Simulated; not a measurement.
# CoC2N2S2, PBE: a self-consistent calculation at fixed positions

Program: an electronic-structure code (development build), plane waves with its own PAW datasets. The cell is strained, with displaced atoms. It was generated, and needn't be a real material.

## Input

Lengths are in Å, energies in eV and positions fractional. Keys for the starting density, mixing and convergence are left out.

```yaml
crystal:
  lattice:
    - [0.032381, 3.798825, 0.01237]
    - [5.303118, -1.853359, -0.036017]
    - [1.725482, -0.005046, -5.941857]
  atoms:
    - { symbol: Co, position: [0.996386, 0.998066, 0.008358] }
    - { symbol: C, position: [0.764322, 0.524206, 0.793034] }
    - { symbol: C, position: [0.244889, 0.475074, 0.221853] }
    - { symbol: "N", position: [0.860951, 0.724421, 0.830852] }
    - { symbol: "N", position: [0.124239, 0.264344, 0.183056] }
    - { symbol: S, position: [0.611771, 0.230291, 0.719544] }
    - { symbol: S, position: [0.405224, 0.757777, 0.261964] }
kpoints:
  mp_grid: { grid: [5, 4, 3], shift: [0.5, 0.0, 0.0] }
magnetization:
  spin_polarized: false
scf:
  occupations: { method: fermi_dirac }
  lower_state_search: "off"
hamiltonian:
  pseudopotentials: { kind: paw }
  xc: pbe
basis:
  ecutwfc: 420
```

## Result

- Free energy: -8197.5848 eV per cell, -1171.0835 eV per atom (its zero depends on the PAW datasets)
- Energy extrapolated to zero smearing: -8197.4976 eV per cell
- Valence electrons: 47
- k-points at the start of the run: 31
- Spin: not polarised

Electrons near each atom are the smooth valence density's integral over a sphere (radii in Å: Co 1.39, C 1.06, N 1.02, S 1.32). The spheres may overlap, only waves up to 11 Å⁻¹ are summed, and the values aren't ionic charges.

| Atom | Electrons |
|---|---|
| Co 1 | 16.42 |
| C 2 | 4.77 |
| C 3 | 4.77 |
| N 4 | 5.35 |
| N 5 | 5.21 |
| S 6 | 5.39 |
| S 7 | 5.72 |

Long-wave Fourier components of the smooth valence density, as its integral over the cell times exp(-iG·r), in electrons:

| h k l | d, Å | Re | Im |
|---|---|---|---|
| 0 0 1 | 5.932 | 19.7 | -1.14 |
| 0 1 0 | 5.099 | 8.40 | 0.14 |
| 0 1 1 | 4.561 | 12.5 | 0.36 |
| 1 0 0 | 3.581 | 13.8 | 0.80 |
| 1 -1 0 | 3.538 | 14.5 | 0.60 |
| 0 1 -1 | 3.417 | 12.8 | 1.45 |
| 1 0 1 | 3.201 | 3.06 | -0.03 |
| 1 -1 -1 | 3.189 | 2.01 | 1.11 |
| 0 0 2 | 2.966 | -0.20 | -1.12 |
| 0 1 2 | 2.955 | 9.55 | -1.47 |
| 1 0 -1 | 2.946 | 26.4 | 1.18 |
| 1 -1 1 | 2.908 | 26.7 | -1.16 |
| 0 2 1 | 2.629 | 13.7 | -0.33 |
| 1 1 0 | 2.557 | 8.06 | 0.01 |

This state isn't known to be the ground state.
